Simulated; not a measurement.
# Yb4Ge8Ni4, a composed functional: a self-consistent calculation at fixed positions

Program: an electronic-structure code (development build), plane waves with its own PAW datasets. The cell matches entry 4310639 of the Crystallography Open Database, at 0.996 times its volume per atom.

## Input

Lengths are in Å, energies in eV and positions fractional. Keys for the starting density, mixing and convergence are left out.

```yaml
crystal:
  lattice:
    - [0.0, 8.416977, 0.0]
    - [4.088292, 0.0, 0.0]
    - [2.044146, 4.208488, -7.86548]
  atoms:
    - { symbol: Yb, position: [0.29667, 0.29667, 0.40666] }
    - { symbol: Yb, position: [0.70333, 0.70333, 0.59334] }
    - { symbol: Yb, position: [0.73885, 0.5, 0.0] }
    - { symbol: Yb, position: [0.26115, 0.5, 0.0] }
    - { symbol: Ge, position: [0.6464, 0.30344, 0.39312] }
    - { symbol: Ge, position: [0.96048, 0.30344, 0.39312] }
    - { symbol: Ge, position: [0.3536, 0.69656, 0.60688] }
    - { symbol: Ge, position: [0.03952, 0.69656, 0.60688] }
    - { symbol: Ge, position: [0.07936, 0.07936, 0.84128] }
    - { symbol: Ge, position: [0.92064, 0.92064, 0.15872] }
    - { symbol: Ge, position: [0.42308, 0.92308, 0.15384] }
    - { symbol: Ge, position: [0.57692, 0.07692, 0.84616] }
    - { symbol: Ni, position: [0.39905, 0.14754, 0.70492] }
    - { symbol: Ni, position: [0.89603, 0.14754, 0.70492] }
    - { symbol: Ni, position: [0.60095, 0.85246, 0.29508] }
    - { symbol: Ni, position: [0.10397, 0.85246, 0.29508] }
kpoints:
  mp_grid: { grid: [3, 5, 3], shift: [0.0, 0.0, 0.0] }
magnetization:
  spin_polarized: false
scf:
  occupations: { method: fermi_dirac }
  lower_state_search: standard
hamiltonian:
  pseudopotentials: { kind: paw }
  xc: { exchange: r2scan, correlation: pbesol }
basis:
  ecutwfc: 500
```

## Result

- Free energy: -113144.3582 eV per cell, -7071.5224 eV per atom (its zero depends on the PAW datasets)
- Energy extrapolated to zero smearing: -113144.0926 eV per cell
- Valence electrons: 280
- k-points at the start of the run: 16
- Spin: not polarised

Electrons near each atom are the smooth valence density's integral over a sphere (radii in Å: Yb 1.40, Ge 1.40, Ni 1.38). The spheres may overlap, only waves up to 11 Å⁻¹ are summed, and the values aren't ionic charges.

| Atom | Electrons |
|---|---|
| Yb 1 | 22.20 |
| Yb 2 | 22.20 |
| Yb 3 | 22.07 |
| Yb 4 | 22.07 |
| Ge 5 | 13.27 |
| Ge 6 | 13.27 |
| Ge 7 | 13.27 |
| Ge 8 | 13.27 |
| Ge 9 | 13.10 |
| Ge 10 | 13.10 |
| Ge 11 | 13.31 |
| Ge 12 | 13.31 |
| Ni 13 | 18.03 |
| Ni 14 | 18.03 |
| Ni 15 | 18.03 |
| Ni 16 | 18.03 |

Long-wave Fourier components of the smooth valence density, as the integral over the cell of the density times exp(-iG·r), in electrons:

| h k l | d, Å | Re | Im |
|---|---|---|---|
| 0 0 1 | 7.865 | -23.7 | 0.00 |
| 1 0 0 | 7.421 | -7.18 | 0.00 |
| 1 0 1 | 7.421 | -7.18 | 0.00 |
| 1 0 2 | 4.451 | 5.61 | 0.00 |
| 1 0 -1 | 4.451 | 5.61 | 0.00 |
| 2 0 1 | 4.208 | -34.0 | 0.00 |
| 0 1 0 | 3.957 | 12.6 | 0.00 |
| 0 1 1 | 3.957 | 12.6 | 0.00 |
| 0 0 2 | 3.933 | -6.30 | 0.00 |
| 2 0 0 | 3.711 | -12.9 | 0.00 |
| 2 0 2 | 3.711 | -12.9 | 0.00 |
| 1 1 1 | 3.677 | 14.8 | 0.00 |
| 1 -1 0 | 3.677 | 14.8 | 0.00 |
| 1 1 0 | 3.331 | -9.24 | 0.00 |

This state isn't known to be the ground state. Spin polarisation was switched off, and a magnetic state may lie much lower.
